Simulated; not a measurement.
# CaF6Pd, PBE: a self-consistent calculation at fixed positions

Program: an electronic-structure code (development build), plane waves with its own PAW datasets. The cell is disordered. It was generated, and needn't be a real material.

## Input

Lengths are in Å, energies in eV and positions fractional. Keys for the starting density, mixing and convergence are left out.

```yaml
crystal:
  lattice:
    - [5.051982, -0.58957, 1.856917]
    - [1.030141, 4.935136, -0.169682]
    - [-0.504342, 0.14607, 4.818367]
  atoms:
    - { symbol: Ca, position: [0.366332, 0.476264, 0.799523] }
    - { symbol: F, position: [0.064024, 0.477084, 0.376342] }
    - { symbol: F, position: [0.046147, 0.132747, 0.560489] }
    - { symbol: F, position: [0.837431, 0.367727, 0.966362] }
    - { symbol: F, position: [0.114444, 0.000432, 0.916019] }
    - { symbol: F, position: [0.716407, 0.013731, 0.769084] }
    - { symbol: F, position: [0.232408, 0.867762, 0.263876] }
    - { symbol: Pd, position: [0.72632, 0.828566, 0.260841] }
kpoints:
  mp_grid: { grid: [4, 4, 4], shift: [0.5, 0.5, 0.5] }
magnetization:
  spin_polarized: false
scf:
  occupations: { method: fermi_dirac }
  lower_state_search: "off"
hamiltonian:
  pseudopotentials: { kind: paw }
  xc: pbe
basis:
  ecutwfc: 420
```

## Result

- Free energy: -13629.8505 eV per cell, -1703.7313 eV per atom (its zero depends on the PAW datasets)
- Energy extrapolated to zero smearing: -13629.6545 eV per cell
- Valence electrons: 70
- k-points at the start of the run: 32
- Spin: not polarised

Electrons near each atom are the smooth valence density's integral over a sphere (radii in Å: Ca 1.40, F 0.96, Pd 1.40). The spheres may overlap, only waves up to 11 Å⁻¹ are summed, and the values aren't ionic charges.

| Atom | Electrons |
|---|---|
| Ca 1 | 8.09 |
| F 2 | 6.51 |
| F 3 | 6.41 |
| F 4 | 6.54 |
| F 5 | 6.50 |
| F 6 | 6.53 |
| F 7 | 6.50 |
| Pd 8 | 16.58 |

Long-wave Fourier components of the smooth valence density, as its integral over the cell times exp(-iG·r), in electrons:

| h k l | d, Å | Re | Im |
|---|---|---|---|
| 1 0 0 | 5.238 | 12.5 | 6.27 |
| 0 1 0 | 5.026 | 10.5 | 5.90 |
| 0 0 1 | 4.700 | 2.89 | -5.35 |
| 1 0 1 | 4.017 | 2.46 | 0.79 |
| 1 1 0 | 3.783 | -2.19 | -1.30 |
| 0 1 -1 | 3.511 | -19.1 | 1.11 |
| 1 -1 0 | 3.488 | 7.82 | 13.9 |
| 0 1 1 | 3.360 | 18.2 | -3.48 |
| 1 1 1 | 3.176 | 4.52 | 13.4 |
| 1 0 -1 | 3.139 | -8.20 | 6.12 |
| 1 -1 1 | 3.101 | -4.48 | -4.58 |
| 1 1 -1 | 2.761 | 10.8 | -17.1 |
| 2 0 0 | 2.619 | -14.0 | -8.04 |
| 1 -1 -1 | 2.574 | 0.69 | -9.06 |

This state isn't known to be the ground state.
